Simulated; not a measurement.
# Cs2Hg2Cl4, r2SCAN: a self-consistent calculation at fixed positions

Program: an electronic-structure code (development build), plane waves with its own PAW datasets. The cell is a known structure type with other elements put in, at an estimated volume. It was generated, and needn't be a real material.

## Input

Lengths are in Å, energies in eV and positions fractional. Keys for the starting density, mixing and convergence are left out.

```yaml
crystal:
  lattice:
    - [0.0, 4.580645, 0.0]
    - [9.958577, -2.290323, 0.0]
    - [0.0, 0.0, -5.953828]
  atoms:
    - { symbol: Cs, position: [0.583, 0.166, 0.75] }
    - { symbol: Cs, position: [0.417, 0.834, 0.25] }
    - { symbol: Hg, position: [0.2, 0.4, 0.25] }
    - { symbol: Hg, position: [0.8, 0.6, 0.75] }
    - { symbol: Cl, position: [0.929, 0.858, 0.75] }
    - { symbol: Cl, position: [0.071, 0.142, 0.25] }
    - { symbol: Cl, position: [0.22, 0.44, 0.75] }
    - { symbol: Cl, position: [0.78, 0.56, 0.25] }
kpoints:
  mp_grid: { grid: [4, 2, 3], shift: [0.5, 0.5, 0.5] }
magnetization:
  spin_polarized: false
scf:
  occupations: { method: gaussian, width: 0.0109 }
  lower_state_search: "off"
hamiltonian:
  pseudopotentials: { kind: paw }
  xc: r2scan
basis:
  ecutwfc: 500
```

## Result

- Free energy: -43371.2416 eV per cell, -5421.4052 eV per atom (its zero depends on the PAW datasets)
- Energy extrapolated to zero smearing: -43371.2416 eV per cell
- Valence electrons: 86
- k-points at the start of the run: 8
- Spin: not polarised

Electrons near each atom are the smooth valence density's integral over a sphere (radii in Å: Cs 1.40, Hg 1.40, Cl 1.28). The spheres may overlap, only waves up to 11 Å⁻¹ are summed, and the values aren't ionic charges.

| Atom | Electrons |
|---|---|
| Cs 1 | 6.67 |
| Cs 2 | 6.67 |
| Hg 3 | 18.49 |
| Hg 4 | 18.49 |
| Cl 5 | 6.21 |
| Cl 6 | 6.21 |
| Cl 7 | 6.17 |
| Cl 8 | 6.17 |

Long-wave Fourier components of the smooth valence density, as its integral over the cell times exp(-iG·r), in electrons:

| h k l | d, Å | Re | Im |
|---|---|---|---|
| 0 1 0 | 9.959 | -26.8 | 0.00 |
| 0 1 1 | 5.110 | -14.2 | 0.00 |
| 0 1 -1 | 5.110 | 14.2 | 0.00 |
| 0 2 0 | 4.979 | 10.3 | 0.00 |
| 1 0 0 | 4.464 | 12.3 | 0.00 |
| 1 -1 0 | 4.464 | 12.3 | 0.00 |
| 0 2 1 | 3.820 | 20.2 | 0.00 |
| 0 2 -1 | 3.820 | -20.2 | 0.00 |
| 1 1 0 | 3.770 | -26.5 | 0.00 |
| 1 -2 0 | 3.770 | -26.5 | 0.00 |
| 1 0 1 | 3.572 | -26.2 | 0.00 |
| 1 0 -1 | 3.572 | 26.2 | 0.00 |
| 1 -1 1 | 3.572 | 26.2 | 0.00 |
| 1 -1 -1 | 3.572 | -26.2 | 0.00 |

This state isn't known to be the ground state.
